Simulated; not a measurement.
# Ag2F8Au2, RPBE: a self-consistent calculation at fixed positions

Program: an electronic-structure code (development build), plane waves with its own PAW datasets. The cell is strained, with displaced atoms. It was generated, and needn't be a real material.

## Input

Lengths are in Å, energies in eV and positions fractional. Keys for the starting density, mixing and convergence are left out.

```yaml
crystal:
  lattice:
    - [0.11512, 5.858127, 0.123927]
    - [5.835882, 0.11512, 0.037434]
    - [2.94054, 2.870886, -5.749962]
  atoms:
    - { symbol: Ag, position: [0.272672, 0.243376, 0.474259] }
    - { symbol: Ag, position: [0.792416, 0.743913, 0.499652] }
    - { symbol: F, position: [0.559086, 0.057367, 0.262671] }
    - { symbol: F, position: [0.019183, 0.171372, 0.278076] }
    - { symbol: F, position: [0.195652, 0.709319, 0.231217] }
    - { symbol: F, position: [0.695342, 0.552111, 0.272121] }
    - { symbol: F, position: [0.986487, 0.780105, 0.753141] }
    - { symbol: F, position: [0.495463, 0.941629, 0.785734] }
    - { symbol: F, position: [0.30858, 0.410528, 0.795491] }
    - { symbol: F, position: [0.83959, 0.297348, 0.723243] }
    - { symbol: Au, position: [0.509682, 0.028447, 0.009] }
    - { symbol: Au, position: [0.943747, 0.498147, 0.980348] }
kpoints:
  mp_grid: { grid: [4, 4, 3], shift: [0.0, 0.0, 0.5] }
magnetization:
  spin_polarized: false
scf:
  occupations: { method: methfessel_paxton, width: 0.0848 }
  lower_state_search: "off"
hamiltonian:
  pseudopotentials: { kind: paw }
  xc: rpbe
basis:
  ecutwfc: 420
```

## Result

- Free energy: -47995.8201 eV per cell, -3999.6517 eV per atom (its zero depends on the PAW datasets)
- Energy extrapolated to zero smearing: -47995.8201 eV per cell
- Valence electrons: 132
- k-points at the start of the run: 26
- Spin: not polarised

Electrons near each atom are the smooth valence density's integral over a sphere (radii in Å: Ag 1.40, F 0.96, Au 1.40). The spheres may overlap, only waves up to 11 Å⁻¹ are summed, and the values aren't ionic charges.

| Atom | Electrons |
|---|---|
| Ag 1 | 17.67 |
| Ag 2 | 17.68 |
| F 3 | 6.68 |
| F 4 | 6.61 |
| F 5 | 6.59 |
| F 6 | 6.60 |
| F 7 | 6.90 |
| F 8 | 6.70 |
| F 9 | 6.59 |
| F 10 | 6.60 |
| Au 11 | 17.83 |
| Au 12 | 18.20 |

Long-wave Fourier components of the smooth valence density, as the integral over the cell of the density times exp(-iG·r), in electrons:

| h k l | d, Å | Re | Im |
|---|---|---|---|
| 0 0 1 | 5.827 | -0.35 | -2.05 |
| 1 0 0 | 5.316 | 2.52 | 7.33 |
| 0 1 0 | 5.239 | 1.02 | -3.66 |
| 0 1 1 | 5.192 | -1.87 | -5.12 |
| 1 0 1 | 5.146 | -7.25 | 6.12 |
| 1 1 1 | 4.214 | -7.61 | -5.89 |
| 1 -1 0 | 4.052 | -8.41 | -12.3 |
| 1 1 0 | 3.477 | -51.2 | 3.71 |
| 1 -1 -1 | 3.359 | -49.3 | 4.76 |
| 1 1 2 | 3.355 | -49.6 | -8.59 |
| 1 0 -1 | 3.299 | -3.58 | -1.86 |
| 1 -1 1 | 3.296 | -51.3 | -1.47 |
| 0 1 -1 | 3.250 | 0.74 | 3.10 |
| 0 1 2 | 3.216 | 4.26 | -5.03 |

This state isn't known to be the ground state.
